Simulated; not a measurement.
# Cr2F6Ga3P3, PBE +U: a self-consistent calculation at fixed positions

Program: an electronic-structure code (development build), plane waves with its own PAW datasets. The cell is a stack of two films. It was generated, and needn't be a real material.

## Input

Lengths are in Å, energies in eV and positions fractional. Keys for the starting density, mixing and convergence are left out.

```yaml
crystal:
  lattice:
    - [4.463518, -0.000124, 0.0006]
    - [-2.231645, -4.078009, -0.00079]
    - [0.001738, 0.001555, 12.930497]
  atoms:
    - { symbol: Cr, position: [0.413798, 0.472938, 0.3757], spin: 3.0 }
    - { symbol: Cr, position: [0.076945, 0.824311, 0.179992], spin: 3.0 }
    - { symbol: F, position: [0.352466, 0.140113, 0.286593], spin: 0.0 }
    - { symbol: F, position: [0.850331, 0.069946, 0.139864], spin: 0.0 }
    - { symbol: F, position: [0.386054, 0.009474, 0.030145], spin: 0.0 }
    - { symbol: F, position: [0.791291, 0.516752, 0.07546], spin: 0.0 }
    - { symbol: F, position: [0.313538, 0.599052, 0.230558], spin: 0.0 }
    - { symbol: F, position: [0.806896, 0.643176, 0.338381], spin: 0.0 }
    - { symbol: Ga, position: [0.751301, 0.018937, 0.502422], spin: 0.0 }
    - { symbol: Ga, position: [0.402834, 0.339527, 0.683781], spin: 0.0 }
    - { symbol: Ga, position: [0.082311, 0.67801, 0.865851], spin: 0.0 }
    - { symbol: P, position: [0.359206, 0.329362, 0.541009], spin: 0.0 }
    - { symbol: P, position: [0.053439, 0.599537, 0.724311], spin: 0.0 }
    - { symbol: P, position: [0.706568, 0.999132, 0.91744], spin: 0.0 }
kpoints:
  mp_grid: { grid: [5, 5, 2], shift: [0.0, 0.5, 0.0] }
magnetization:
  spin_polarized: true
scf:
  occupations: { method: fermi_dirac }
hamiltonian:
  pseudopotentials: { kind: paw }
  xc: pbe
  hubbard:
    projectors: all-electron-ortho-atomic
    sites: [{ species: Cr, l: d, u: 6.13, j: 0.59 }]
basis:
  ecutwfc: 420
```

## Result

- Free energy: -25208.1549 eV per cell, -1800.5825 eV per atom (its zero depends on the PAW datasets)
- Energy extrapolated to zero smearing: -25208.0973 eV per cell
- Valence electrons: 124
- k-points at the start of the run: 26
- Spin: collinear
- Total spin moment of the cell: about 6.3 μB

Electrons near each atom are the smooth valence density's integral over a sphere (radii in Å: Cr 1.40, F 0.96, Ga 1.40, P 1.39). The spheres may overlap, only waves up to 11 Å⁻¹ are summed, and the values aren't ionic charges. The spin moments are the program's own, from other spheres that don't overlap.

| Atom | Electrons | Spin moment, μB |
|---|---|---|
| Cr 1 | 14.71 | 2.29 |
| Cr 2 | 13.39 | 2.45 |
| F 3 | 6.80 | 0.01 |
| F 4 | 6.68 | -0.01 |
| F 5 | 6.61 | -0.01 |
| F 6 | 6.66 | -0.02 |
| F 7 | 6.74 | 0.00 |
| F 8 | 6.88 | 0.03 |
| Ga 9 | 11.76 | -0.04 |
| Ga 10 | 12.50 | 0.00 |
| Ga 11 | 12.36 | 0.00 |
| P 12 | 5.26 | -0.07 |
| P 13 | 4.96 | -0.01 |
| P 14 | 4.01 | -0.01 |

Long-wave Fourier components of the smooth valence density, as its integral over the cell times exp(-iG·r), in electrons:

| h k l | d, Å | Re | Im |
|---|---|---|---|
| 0 0 1 | 12.931 | -1.34 | -21.8 |
| 0 0 2 | 6.465 | -10.2 | -1.67 |
| 0 0 3 | 4.310 | -4.39 | -2.28 |
| 0 1 0 | 4.078 | -6.16 | 7.43 |
| 1 0 0 | 3.916 | -2.58 | -9.64 |
| 1 -1 0 | 3.915 | 8.22 | -14.5 |
| 0 1 -1 | 3.889 | -1.52 | 20.2 |
| 0 1 1 | 3.889 | 15.4 | 11.0 |
| 1 -1 1 | 3.748 | -26.5 | -26.3 |
| 1 0 1 | 3.748 | 20.0 | -2.79 |
| 1 0 -1 | 3.747 | 17.6 | -3.26 |
| 1 -1 -1 | 3.747 | -21.8 | -8.41 |
| 0 1 -2 | 3.450 | 26.6 | 7.74 |
| 0 1 2 | 3.449 | 6.01 | -20.1 |

This state isn't known to be the ground state.
